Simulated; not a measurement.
# Au2Sr2Sb2, PBEsol: a self-consistent calculation at fixed positions

Program: an electronic-structure code (development build), plane waves with its own PAW datasets. The cell matches entry 1510286 of the Crystallography Open Database, at 1.044 times its volume per atom.

## Input

Lengths are in Å, energies in eV and positions fractional. Keys for the starting density, mixing and convergence are left out.

```yaml
crystal:
  lattice:
    - [2.369604, 4.104274, 0.0]
    - [-2.369604, 4.104274, 0.0]
    - [0.0, 0.0, 8.821094]
  atoms:
    - { symbol: Au, position: [0.0, 0.0, 0.0] }
    - { symbol: Au, position: [0.0, 0.0, 0.5] }
    - { symbol: Sr, position: [0.3333, 0.3334, 0.25] }
    - { symbol: Sr, position: [0.6666, 0.6667, 0.75] }
    - { symbol: Sb, position: [0.3333, 0.3334, 0.75] }
    - { symbol: Sb, position: [0.6666, 0.6667, 0.25] }
kpoints:
  mp_grid: { grid: [5, 5, 2], shift: [0.0, 0.0, 0.5] }
magnetization:
  spin_polarized: false
scf:
  occupations: { method: fermi_dirac }
  lower_state_search: "off"
hamiltonian:
  pseudopotentials: { kind: paw }
  xc: pbesol
basis:
  ecutwfc: 420
```

## Result

- Free energy: -45813.0026 eV per cell, -7635.5004 eV per atom (its zero depends on the PAW datasets)
- Energy extrapolated to zero smearing: -45812.9486 eV per cell
- Valence electrons: 88
- k-points at the start of the run: 9
- Spin: not polarised

Electrons near each atom are the smooth valence density's integral over a sphere (radii in Å: Au 1.40, Sr 1.40, Sb 1.40). The spheres may overlap, only waves up to 11 Å⁻¹ are summed, and the values aren't ionic charges.

| Atom | Electrons |
|---|---|
| Au 1 | 17.64 |
| Au 2 | 17.64 |
| Sr 3 | 8.30 |
| Sr 4 | 8.30 |
| Sb 5 | 13.24 |
| Sb 6 | 13.24 |

Long-wave Fourier components of the smooth valence density, as its integral over the cell times exp(-iG·r), in electrons:

| h k l | d, Å | Re | Im |
|---|---|---|---|
| 0 0 2 | 4.410 | -6.22 | 0.00 |
| 0 1 0 | 4.104 | 11.9 | 0.01 |
| 1 0 0 | 4.104 | 11.9 | -0.01 |
| 1 1 0 | 4.104 | 11.9 | 0.00 |
| 0 1 1 | 3.721 | 8.06 | 0.00 |
| 0 1 -1 | 3.721 | -8.06 | 0.00 |
| 1 0 1 | 3.721 | 8.06 | 0.00 |
| 1 0 -1 | 3.721 | -8.06 | 0.00 |
| 1 1 1 | 3.721 | -8.06 | 0.00 |
| 1 1 -1 | 3.721 | 8.06 | 0.00 |
| 0 1 2 | 3.005 | 37.0 | 0.00 |
| 0 1 -2 | 3.005 | 37.0 | 0.00 |
| 1 0 2 | 3.005 | 37.0 | 0.00 |
| 1 0 -2 | 3.005 | 37.0 | 0.00 |

This state isn't known to be the ground state.
